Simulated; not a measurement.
# Be17O18, r2SCAN: a self-consistent calculation at fixed positions

Program: an electronic-structure code (development build), plane waves with its own PAW datasets. The cell is a crystal's, with a point defect. It was generated, and needn't be a real material.

## Input

Lengths are in Å, energies in eV and positions fractional. Keys for the starting density, mixing and convergence are left out.

```yaml
crystal:
  lattice:
    - [8.20415021, 0.0, 0.0]
    - [-4.1020751, 7.1050025, 0.0]
    - [0.0, 0.0, 4.41656753]
  atoms:
    - { symbol: Be, position: [0.111111111, 0.222222222, 0.0] }
    - { symbol: Be, position: [0.111111111, 0.555555556, 0.0] }
    - { symbol: Be, position: [0.444444444, 0.888888889, 0.0] }
    - { symbol: Be, position: [0.444444444, 0.222222222, 0.0] }
    - { symbol: Be, position: [0.444444444, 0.555555556, 0.0] }
    - { symbol: Be, position: [0.777777778, 0.888888889, 0.0] }
    - { symbol: Be, position: [0.777777778, 0.222222222, 0.0] }
    - { symbol: Be, position: [0.777777778, 0.555555556, 0.0] }
    - { symbol: Be, position: [0.222222222, 0.777777778, 0.5] }
    - { symbol: Be, position: [0.222222222, 0.111111111, 0.5] }
    - { symbol: Be, position: [0.222222222, 0.444444444, 0.5] }
    - { symbol: Be, position: [0.555555556, 0.777777778, 0.5] }
    - { symbol: Be, position: [0.555555556, 0.111111111, 0.5] }
    - { symbol: Be, position: [0.555555556, 0.444444444, 0.5] }
    - { symbol: Be, position: [0.888888889, 0.777777778, 0.5] }
    - { symbol: Be, position: [0.888888889, 0.111111111, 0.5] }
    - { symbol: Be, position: [0.888888889, 0.444444444, 0.5] }
    - { symbol: O, position: [0.111111111, 0.888888889, 0.379], spin: 0.5 }
    - { symbol: O, position: [0.111111111, 0.222222222, 0.379] }
    - { symbol: O, position: [0.111111111, 0.555555556, 0.379] }
    - { symbol: O, position: [0.444444444, 0.888888889, 0.379] }
    - { symbol: O, position: [0.444444444, 0.222222222, 0.379] }
    - { symbol: O, position: [0.444444444, 0.555555556, 0.379] }
    - { symbol: O, position: [0.777777778, 0.888888889, 0.379] }
    - { symbol: O, position: [0.777777778, 0.222222222, 0.379] }
    - { symbol: O, position: [0.777777778, 0.555555556, 0.379] }
    - { symbol: O, position: [0.222222222, 0.777777778, 0.879], spin: 0.5 }
    - { symbol: O, position: [0.222222222, 0.111111111, 0.879], spin: 0.5 }
    - { symbol: O, position: [0.222222222, 0.444444444, 0.879] }
    - { symbol: O, position: [0.555555556, 0.777777778, 0.879] }
    - { symbol: O, position: [0.555555556, 0.111111111, 0.879] }
    - { symbol: O, position: [0.555555556, 0.444444444, 0.879] }
    - { symbol: O, position: [0.888888889, 0.777777778, 0.879], spin: 0.5 }
    - { symbol: O, position: [0.888888889, 0.111111111, 0.879] }
    - { symbol: O, position: [0.888888889, 0.444444444, 0.879] }
kpoints:
  mp_grid: { grid: [3, 3, 4], shift: [0.0, 0.0, 0.5] }
magnetization:
  spin_polarized: true
scf:
  occupations: { method: fermi_dirac }
hamiltonian:
  pseudopotentials: { kind: paw }
  xc: r2scan
basis:
  ecutwfc: 500
```

## Result

- Free energy: -11871.5193 eV per cell, -339.1863 eV per atom (its zero depends on the PAW datasets)
- Energy extrapolated to zero smearing: -11871.4650 eV per cell
- Valence electrons: 142
- k-points at the start of the run: 8
- Spin: collinear
- Total spin moment of the cell: about 2.0 μB

Electrons near each atom are the smooth valence density's integral over a sphere (radii in Å: Be 1.31, O 0.95). The spheres may overlap, only waves up to 11 Å⁻¹ are summed, and the values aren't ionic charges. The spin moments are the program's own, from other spheres that don't overlap.

| Atom | Electrons | Spin moment, μB |
|---|---|---|
| Be 1 | 4.13 | 0.00 |
| Be 2 | 4.13 | 0.00 |
| Be 3 | 4.13 | 0.00 |
| Be 4 | 4.13 | 0.00 |
| Be 5 | 4.14 | 0.00 |
| Be 6 | 4.13 | 0.00 |
| Be 7 | 4.15 | 0.00 |
| Be 8 | 4.13 | 0.00 |
| Be 9 | 4.11 | 0.00 |
| Be 10 | 4.11 | 0.00 |
| Be 11 | 4.15 | 0.00 |
| Be 12 | 4.15 | 0.00 |
| Be 13 | 4.14 | 0.00 |
| Be 14 | 4.15 | 0.00 |
| Be 15 | 4.11 | 0.00 |
| Be 16 | 4.14 | 0.00 |
| Be 17 | 4.14 | 0.00 |
| O 18 | 5.67 | 0.50 |
| O 19 | 5.94 | 0.01 |
| O 20 | 5.94 | 0.01 |
| O 21 | 5.94 | 0.01 |
| O 22 | 5.94 | 0.01 |
| O 23 | 5.95 | 0.00 |
| O 24 | 5.94 | 0.01 |
| O 25 | 5.95 | 0.00 |
| O 26 | 5.94 | 0.01 |
| O 27 | 5.74 | 0.33 |
| O 28 | 5.74 | 0.33 |
| O 29 | 5.93 | 0.04 |
| O 30 | 5.93 | 0.04 |
| O 31 | 5.94 | 0.00 |
| O 32 | 5.93 | 0.04 |
| O 33 | 5.74 | 0.33 |
| O 34 | 5.94 | 0.00 |
| O 35 | 5.94 | 0.00 |

Long-wave Fourier components of the smooth valence density, as its integral over the cell times exp(-iG·r), in electrons:

| h k l | d, Å | Re | Im |
|---|---|---|---|
| 0 1 0 | 7.105 | -1.18 | -1.03 |
| 1 0 0 | 7.105 | -1.18 | 1.03 |
| 1 -1 0 | 7.105 | -0.30 | 1.53 |
| 0 0 1 | 4.417 | -1.02 | -0.03 |
| 1 1 0 | 4.102 | -1.01 | 0.00 |
| 1 -2 0 | 4.102 | 0.51 | 0.88 |
| 2 -1 0 | 4.102 | 0.51 | 0.88 |
| 0 1 1 | 3.751 | -0.55 | -0.47 |
| 0 1 -1 | 3.751 | -0.56 | -0.54 |
| 1 0 1 | 3.751 | -0.56 | 0.54 |
| 1 0 -1 | 3.751 | -0.55 | 0.47 |
| 1 -1 1 | 3.751 | -0.13 | 0.71 |
| 1 -1 -1 | 3.751 | -0.19 | 0.76 |
| 0 2 0 | 3.553 | -0.06 | -0.86 |

This state isn't known to be the ground state.
